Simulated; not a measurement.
# CoS4Mo2, r2SCAN: a self-consistent calculation at fixed positions

Program: an electronic-structure code (development build), plane waves with its own PAW datasets. The cell is strained, with displaced atoms. It was generated, and needn't be a real material.

## Input

Lengths are in Å, energies in eV and positions fractional. Keys for the starting density, mixing and convergence are left out.

```yaml
crystal:
  lattice:
    - [-0.005467, 3.216401, -0.004095]
    - [3.612899, -1.620814, 5.037511]
    - [2.789394, 0.001694, -5.038173]
  atoms:
    - { symbol: Co, position: [0.088322, 0.052284, 0.054774] }
    - { symbol: S, position: [0.395892, 0.732632, 0.051483] }
    - { symbol: S, position: [0.619115, 0.288322, 0.931471] }
    - { symbol: S, position: [0.055517, 0.167723, 0.409395] }
    - { symbol: S, position: [0.971396, 0.784766, 0.551982] }
    - { symbol: Mo, position: [0.368176, 0.484235, 0.303995] }
    - { symbol: Mo, position: [0.645038, 0.437749, 0.665406] }
kpoints:
  mp_grid: { grid: [6, 3, 4], shift: [0.5, 0.0, 0.0] }
magnetization:
  spin_polarized: false
scf:
  occupations: { method: fermi_dirac }
  lower_state_search: "off"
hamiltonian:
  pseudopotentials: { kind: paw }
  xc: r2scan
basis:
  ecutwfc: 500
```

## Result

- Free energy: -18690.5590 eV per cell, -2670.0799 eV per atom (its zero depends on the PAW datasets)
- Energy extrapolated to zero smearing: -18690.4882 eV per cell
- Valence electrons: 69
- k-points at the start of the run: 36
- Spin: not polarised

Electrons near each atom are the smooth valence density's integral over a sphere (radii in Å: Co 1.39, S 1.32, Mo 1.40). The spheres may overlap, only waves up to 11 Å⁻¹ are summed, and the values aren't ionic charges.

| Atom | Electrons |
|---|---|
| Co 1 | 17.35 |
| S 2 | 5.40 |
| S 3 | 5.90 |
| S 4 | 6.25 |
| S 5 | 5.51 |
| Mo 6 | 13.22 |
| Mo 7 | 13.31 |

Long-wave Fourier components of the smooth valence density, as its integral over the cell times exp(-iG·r), in electrons:

| h k l | d, Å | Re | Im |
|---|---|---|---|
| 0 1 0 | 5.597 | -5.87 | -9.91 |
| 0 0 1 | 5.203 | 5.14 | -6.59 |
| 0 1 -1 | 5.037 | 17.4 | 1.78 |
| 0 1 1 | 3.189 | 15.8 | -6.26 |
| 1 -1 0 | 3.095 | 21.0 | -6.09 |
| 1 0 0 | 3.088 | 1.58 | -6.61 |
| 0 2 -1 | 3.076 | 11.2 | -3.20 |
| 0 1 -2 | 2.877 | 16.2 | 5.92 |
| 1 -1 1 | 2.808 | 16.4 | -8.08 |
| 1 0 -1 | 2.807 | 20.1 | -3.46 |
| 0 2 0 | 2.799 | 14.0 | -1.43 |
| 0 0 2 | 2.601 | 6.03 | -8.20 |
| 1 -1 -1 | 2.532 | -6.20 | 7.38 |
| 1 0 1 | 2.526 | -5.20 | -9.52 |

This state isn't known to be the ground state.
